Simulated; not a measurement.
# Sb2Te2S2, r2SCAN0: a self-consistent calculation at fixed positions

Program: an electronic-structure code (development build), plane waves with its own PAW datasets. The cell is a known structure type with other elements put in, at an estimated volume. It was generated, and needn't be a real material.

## Input

Lengths are in Å, energies in eV and positions fractional. Keys for the starting density, mixing and convergence are left out.

```yaml
crystal:
  lattice:
    - [7.003005, 0.0, 0.0]
    - [0.378477, 5.518312, 3.636974]
    - [-1.089915, -0.939642, 3.636974]
  atoms:
    - { symbol: Sb, position: [0.75337, 0.51507, 0.61913] }
    - { symbol: Sb, position: [0.24663, 0.48493, 0.38087] }
    - { symbol: Te, position: [0.09445, 0.25352, 0.92048] }
    - { symbol: Te, position: [0.90555, 0.74648, 0.07952] }
    - { symbol: S, position: [0.63647, 0.20036, 0.21804] }
    - { symbol: S, position: [0.36353, 0.79964, 0.78196] }
kpoints:
  mp_grid: { grid: [2, 2, 3], shift: [0, 0, 0] }
magnetization:
  spin_polarized: false
scf:
  occupations: { method: fermi_dirac, width: 0.131 }
hamiltonian:
  pseudopotentials: { kind: paw }
  xc: r2scan0
basis:
  ecutwfc: 500
```

## Result

The hybrid ran on the mesh above. Its free energy and density were then corrected to a 3×3×5 mesh, by adding the change that an r2SCAN run showed between the two meshes.

- Free energy: -28795.3981 eV per cell, -4799.2330 eV per atom (its zero depends on the PAW datasets)
- Valence electrons: 74
- k-points at the start of the run: 8
- Spin: not polarised

Electrons near each atom are the smooth valence density's integral over a sphere (radii in Å: Sb 1.40, Te 1.40, S 1.32). The spheres may overlap, only waves up to 11 Å⁻¹ are summed, and the values aren't ionic charges.

| Atom | Electrons |
|---|---|
| Sb 1 | 13.07 |
| Sb 2 | 13.07 |
| Te 3 | 14.22 |
| Te 4 | 14.22 |
| S 5 | 5.02 |
| S 6 | 5.02 |

Long-wave Fourier components of the smooth valence density, as its integral over the cell times exp(-iG·r), in electrons:

| h k l | d, Å | Re | Im |
|---|---|---|---|
| 1 0 0 | 6.648 | 17.0 | 0.00 |
| 0 1 0 | 6.253 | -23.0 | 0.00 |
| 1 1 0 | 4.944 | -12.7 | 0.00 |
| 1 -1 0 | 4.244 | 6.99 | 0.00 |
| 1 0 -1 | 3.637 | 17.3 | 0.00 |
| 0 1 1 | 3.637 | 17.3 | 0.00 |
| 0 0 1 | 3.554 | 5.47 | 0.00 |
| 1 -1 -1 | 3.551 | 5.47 | 0.00 |
| 2 0 0 | 3.324 | -12.2 | 0.00 |
| 2 1 0 | 3.139 | -5.74 | 0.00 |
| 0 2 0 | 3.126 | -5.95 | 0.00 |
| 1 2 0 | 3.010 | -6.14 | 0.00 |
| 1 1 1 | 2.922 | 15.6 | 0.00 |
| 2 0 -1 | 2.920 | 15.7 | 0.00 |

This state isn't known to be the ground state.
